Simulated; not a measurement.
# Au2Si2Ce, r2SCAN: a self-consistent calculation at fixed positions

Program: an electronic-structure code (development build), plane waves with its own PAW datasets. The cell is strained, with displaced atoms. It was generated, and needn't be a real material.

## Input

Lengths are in Å, energies in eV and positions fractional. Keys for the starting density, mixing and convergence are left out.

```yaml
crystal:
  lattice:
    - [-0.046245, 4.440561, 0.009107]
    - [4.44549, -0.046245, 0.028557]
    - [2.165718, 2.186346, -5.259631]
  atoms:
    - { symbol: Au, position: [0.710999, 0.262206, 0.510513] }
    - { symbol: Au, position: [0.18457, 0.748574, 0.513482] }
    - { symbol: Si, position: [0.35229, 0.29879, 0.29242] }
    - { symbol: Si, position: [0.608979, 0.603919, 0.744306] }
    - { symbol: Ce, position: [0.93753, 0.925356, 0.04618] }
kpoints:
  mp_grid: { grid: [5, 5, 4], shift: [0.0, 0.0, 0.5] }
magnetization:
  spin_polarized: false
scf:
  occupations: { method: fermi_dirac }
  lower_state_search: standard
hamiltonian:
  pseudopotentials: { kind: paw }
  xc: r2scan
basis:
  ecutwfc: 500
```

## Result

- Free energy: -34196.6867 eV per cell, -6839.3373 eV per atom (its zero depends on the PAW datasets)
- Energy extrapolated to zero smearing: -34196.5676 eV per cell
- Valence electrons: 58
- k-points at the start of the run: 50
- Spin: not polarised

Electrons near each atom are the smooth valence density's integral over a sphere (radii in Å: Au 1.40, Si 1.40, Ce 1.40). The spheres may overlap, only waves up to 11 Å⁻¹ are summed, and the values aren't ionic charges.

| Atom | Electrons |
|---|---|
| Au 1 | 18.12 |
| Au 2 | 18.14 |
| Si 3 | 3.55 |
| Si 4 | 3.45 |
| Ce 5 | 9.20 |

Long-wave Fourier components of the smooth valence density, as the integral over the cell of the density times exp(-iG·r), in electrons:

| h k l | d, Å | Re | Im |
|---|---|---|---|
| 0 0 1 | 5.278 | -24.7 | 0.07 |
| 0 1 0 | 4.115 | 2.62 | 2.47 |
| 1 0 0 | 4.099 | 5.77 | 3.07 |
| 1 0 1 | 4.086 | 2.24 | 0.15 |
| 0 1 1 | 4.077 | 4.78 | 0.57 |
| 1 -1 0 | 3.174 | -15.7 | -9.64 |
| 1 1 1 | 3.109 | -17.3 | -1.92 |
| 0 1 -1 | 2.776 | 5.27 | 3.33 |
| 1 0 -1 | 2.764 | 2.39 | 1.99 |
| 1 0 2 | 2.752 | 6.47 | -0.62 |
| 0 1 2 | 2.742 | 4.46 | -0.27 |
| 1 -1 1 | 2.728 | 23.6 | 4.92 |
| 1 -1 -1 | 2.713 | 22.9 | 9.86 |
| 1 1 0 | 2.693 | 22.2 | 8.72 |

This state isn't known to be the ground state. Spin polarisation was switched off, and a magnetic state may lie much lower.
